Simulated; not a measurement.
# O6Ti2Hg2, r2SCAN: a self-consistent calculation at fixed positions

Program: an electronic-structure code (development build), plane waves with its own PAW datasets. The cell is a slab in vacuum. It was generated, and needn't be a real material.

## Input

Lengths are in Å, energies in eV and positions fractional. Keys for the starting density, mixing and convergence are left out.

```yaml
crystal:
  lattice:
    - [5.421671, 0.0, 0.0]
    - [2.21592, -8.7252, 0.0]
    - [0.0, 0.0, 18.74275736]
  atoms:
    - { symbol: O, position: [0.567816, 0.333912, 0.53471128] }
    - { symbol: O, position: [0.624384, 0.022533, 0.50218966] }
    - { symbol: O, position: [0.611571, 0.632848, 0.50127519] }
    - { symbol: O, position: [0.047297, 0.394193, 0.54288132] }
    - { symbol: O, position: [0.097218, 0.106049, 0.51033695] }
    - { symbol: O, position: [0.054559, 0.809342, 0.54054597] }
    - { symbol: Ti, position: [0.97063, 0.922599, 0.45350851] }
    - { symbol: Ti, position: [0.313203, 0.216509, 0.52427782] }
    - { symbol: Hg, position: [0.51024, 0.851053, 0.54649149] }
    - { symbol: Hg, position: [0.127571, 0.586314, 0.48868914] }
kpoints:
  mp_grid: { grid: [4, 2, 1], shift: [0.5, 0.5, 0.0] }
magnetization:
  spin_polarized: false
scf:
  occupations: { method: fermi_dirac }
  lower_state_search: "off"
hamiltonian:
  pseudopotentials: { kind: paw }
  xc: r2scan
efield:
  axis: 3
  dipole_correction: true
basis:
  ecutwfc: 500
```

## Result

- Free energy: -36065.2205 eV per cell, -3606.5220 eV per atom (its zero depends on the PAW datasets)
- Energy extrapolated to zero smearing: -36065.1207 eV per cell
- Valence electrons: 100
- k-points at the start of the run: 4
- Spin: not polarised

Electrons near each atom are the smooth valence density's integral over a sphere (radii in Å: O 0.95, Ti 1.40, Hg 1.40). The spheres may overlap, only waves up to 11 Å⁻¹ are summed, and the values aren't ionic charges.

| Atom | Electrons |
|---|---|
| O 1 | 5.41 |
| O 2 | 5.66 |
| O 3 | 5.39 |
| O 4 | 5.53 |
| O 5 | 5.68 |
| O 6 | 5.54 |
| Ti 7 | 10.80 |
| Ti 8 | 11.77 |
| Hg 9 | 18.70 |
| Hg 10 | 18.47 |

Long-wave Fourier components of the smooth valence density, as its integral over the cell times exp(-iG·r), in electrons:

| h k l | d, Å | Re | Im |
|---|---|---|---|
| 0 0 1 | 18.743 | -96.8 | 7.75 |
| 0 0 2 | 9.371 | 87.6 | -14.5 |
| 0 1 0 | 8.725 | 7.62 | 15.7 |
| 0 1 1 | 7.910 | -6.52 | -13.9 |
| 0 1 -1 | 7.910 | -7.30 | -15.8 |
| 0 1 2 | 6.386 | 4.06 | 10.5 |
| 0 1 -2 | 6.386 | 5.85 | 14.2 |
| 0 0 3 | 6.248 | -74.2 | 19.6 |
| 1 0 0 | 5.255 | 2.48 | -14.6 |
| 1 1 0 | 5.089 | -14.6 | 9.98 |
| 0 1 3 | 5.080 | -0.53 | -6.24 |
| 0 1 -3 | 5.080 | -3.73 | -11.5 |
| 1 0 1 | 5.060 | -1.41 | 7.57 |
| 1 0 -1 | 5.060 | -3.65 | 21.2 |

This state isn't known to be the ground state.
